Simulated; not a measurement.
# W2Si2Sr, PBE: a self-consistent calculation at fixed positions

Program: an electronic-structure code (development build), plane waves with its own PAW datasets. The cell is a known structure type with other elements put in, then strained and with its atoms displaced. It was generated, and needn't be a real material.

## Input

Lengths are in Å, energies in eV and positions fractional. Keys for the starting density, mixing and convergence are left out.

```yaml
crystal:
  lattice:
    - [-5.5e-05, 4.276531, 0.000415]
    - [4.277211, -5.5e-05, -0.000846]
    - [2.139585, 2.137743, -5.090989]
  atoms:
    - { symbol: W, position: [0.75542, 0.256734, 0.49299] }
    - { symbol: W, position: [0.245962, 0.764715, 0.497963] }
    - { symbol: Si, position: [0.381657, 0.367461, 0.245811] }
    - { symbol: Si, position: [0.619256, 0.61525, 0.754202] }
    - { symbol: Sr, position: [0.007132, 0.000185, 0.002108] }
kpoints:
  mp_grid: { grid: [5, 5, 4], shift: [0.0, 0.0, 0.5] }
magnetization:
  spin_polarized: false
scf:
  occupations: { method: fermi_dirac }
  lower_state_search: "off"
hamiltonian:
  pseudopotentials: { kind: paw }
  xc: pbe
basis:
  ecutwfc: 420
```

## Result

- Free energy: -25585.2001 eV per cell, -5117.0400 eV per atom (its zero depends on the PAW datasets)
- Energy extrapolated to zero smearing: -25585.1356 eV per cell
- Valence electrons: 46
- k-points at the start of the run: 50
- Spin: not polarised

Electrons near each atom are the smooth valence density's integral over a sphere (radii in Å: W 1.40, Si 1.40, Sr 1.40). The spheres may overlap, only waves up to 11 Å⁻¹ are summed, and the values aren't ionic charges.

| Atom | Electrons |
|---|---|
| W 1 | 12.54 |
| W 2 | 12.55 |
| Si 3 | 3.93 |
| Si 4 | 3.85 |
| Sr 5 | 8.18 |

Long-wave Fourier components of the smooth valence density, as its integral over the cell times exp(-iG·r), in electrons:

| h k l | d, Å | Re | Im |
|---|---|---|---|
| 0 0 1 | 5.091 | -14.6 | -0.73 |
| 0 1 1 | 3.944 | 2.52 | -0.21 |
| 1 0 0 | 3.943 | 3.80 | -0.28 |
| 0 1 0 | 3.943 | 3.82 | -0.20 |
| 1 0 1 | 3.943 | 3.11 | -0.35 |
| 1 -1 0 | 3.024 | -7.81 | -1.30 |
| 1 1 1 | 3.024 | -7.85 | 0.50 |
| 0 1 2 | 2.659 | 5.75 | -0.03 |
| 1 0 -1 | 2.659 | 4.45 | -0.11 |
| 1 0 2 | 2.658 | 5.05 | -0.28 |
| 0 1 -1 | 2.658 | 4.92 | 0.14 |
| 1 -1 -1 | 2.600 | 16.0 | 0.32 |
| 1 1 2 | 2.600 | 15.9 | -0.47 |
| 1 1 0 | 2.600 | 15.9 | -1.05 |

This state isn't known to be the ground state.
